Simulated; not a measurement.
# ZrCs2Cl6, revPBE: a self-consistent calculation at fixed positions

Program: an electronic-structure code (development build), plane waves with its own PAW datasets. The cell is a known structure type with other elements put in, at an estimated volume, with no exact symmetry. It was generated, and needn't be a real material.

## Input

Lengths are in Å, energies in eV and positions fractional. Keys for the starting density, mixing and convergence are left out.

```yaml
crystal:
  lattice:
    - [-0.08146385, 5.38278825, 5.41269377]
    - [5.20476662, -0.13894763, 5.47017754]
    - [5.0343144, 5.26981979, 0.0315046]
  atoms:
    - { symbol: Zr, position: [0.990419, 0.017468, 0.964467] }
    - { symbol: Cs, position: [0.226202, 0.270478, 0.267648] }
    - { symbol: Cs, position: [0.755663, 0.799229, 0.721862] }
    - { symbol: Cl, position: [0.793375, 0.223561, 0.261924] }
    - { symbol: Cl, position: [0.277539, 0.722008, 0.228859] }
    - { symbol: Cl, position: [0.248207, 0.779064, 0.729838] }
    - { symbol: Cl, position: [0.739855, 0.26877, 0.772333] }
    - { symbol: Cl, position: [0.228585, 0.245217, 0.814765] }
    - { symbol: Cl, position: [0.738664, 0.763509, 0.246186] }
kpoints:
  mp_grid: { grid: [3, 3, 3], shift: [0.0, 0.5, 0.0] }
magnetization:
  spin_polarized: false
scf:
  occupations: { method: fermi_dirac }
  lower_state_search: "off"
hamiltonian:
  pseudopotentials: { kind: paw }
  xc: revpbe
basis:
  ecutwfc: 420
```

## Result

- Free energy: -22054.0987 eV per cell, -2450.4554 eV per atom (its zero depends on the PAW datasets)
- Energy extrapolated to zero smearing: -22054.0987 eV per cell
- Valence electrons: 72
- k-points at the start of the run: 14
- Spin: not polarised

Electrons near each atom are the smooth valence density's integral over a sphere (radii in Å: Zr 1.40, Cs 1.40, Cl 1.28). The spheres may overlap, only waves up to 11 Å⁻¹ are summed, and the values aren't ionic charges.

| Atom | Electrons |
|---|---|
| Zr 1 | 9.72 |
| Cs 2 | 6.70 |
| Cs 3 | 6.70 |
| Cl 4 | 6.21 |
| Cl 5 | 6.18 |
| Cl 6 | 6.23 |
| Cl 7 | 6.24 |
| Cl 8 | 6.21 |
| Cl 9 | 6.18 |

Long-wave Fourier components of the smooth valence density, as the integral over the cell of the density times exp(-iG·r), in electrons:

| h k l | d, Å | Re | Im |
|---|---|---|---|
| 0 1 0 | 6.290 | 11.8 | -1.29 |
| 1 0 0 | 6.200 | 11.4 | 0.46 |
| 1 1 1 | 6.071 | 8.49 | 1.66 |
| 0 0 1 | 6.021 | 10.3 | 1.21 |
| 1 1 0 | 5.425 | 8.59 | -1.24 |
| 1 0 1 | 5.391 | 7.34 | -0.05 |
| 0 1 1 | 5.155 | 7.61 | 0.91 |
| 0 1 -1 | 3.832 | 5.98 | -6.63 |
| 1 -1 0 | 3.818 | 7.14 | 6.72 |
| 2 1 1 | 3.816 | 6.02 | -0.20 |
| 1 2 1 | 3.769 | 5.83 | -0.03 |
| 1 0 -1 | 3.706 | 6.68 | -2.56 |
| 1 1 2 | 3.640 | 5.43 | 0.45 |
| 1 -1 1 | 3.293 | 11.0 | 1.70 |

This state isn't known to be the ground state.
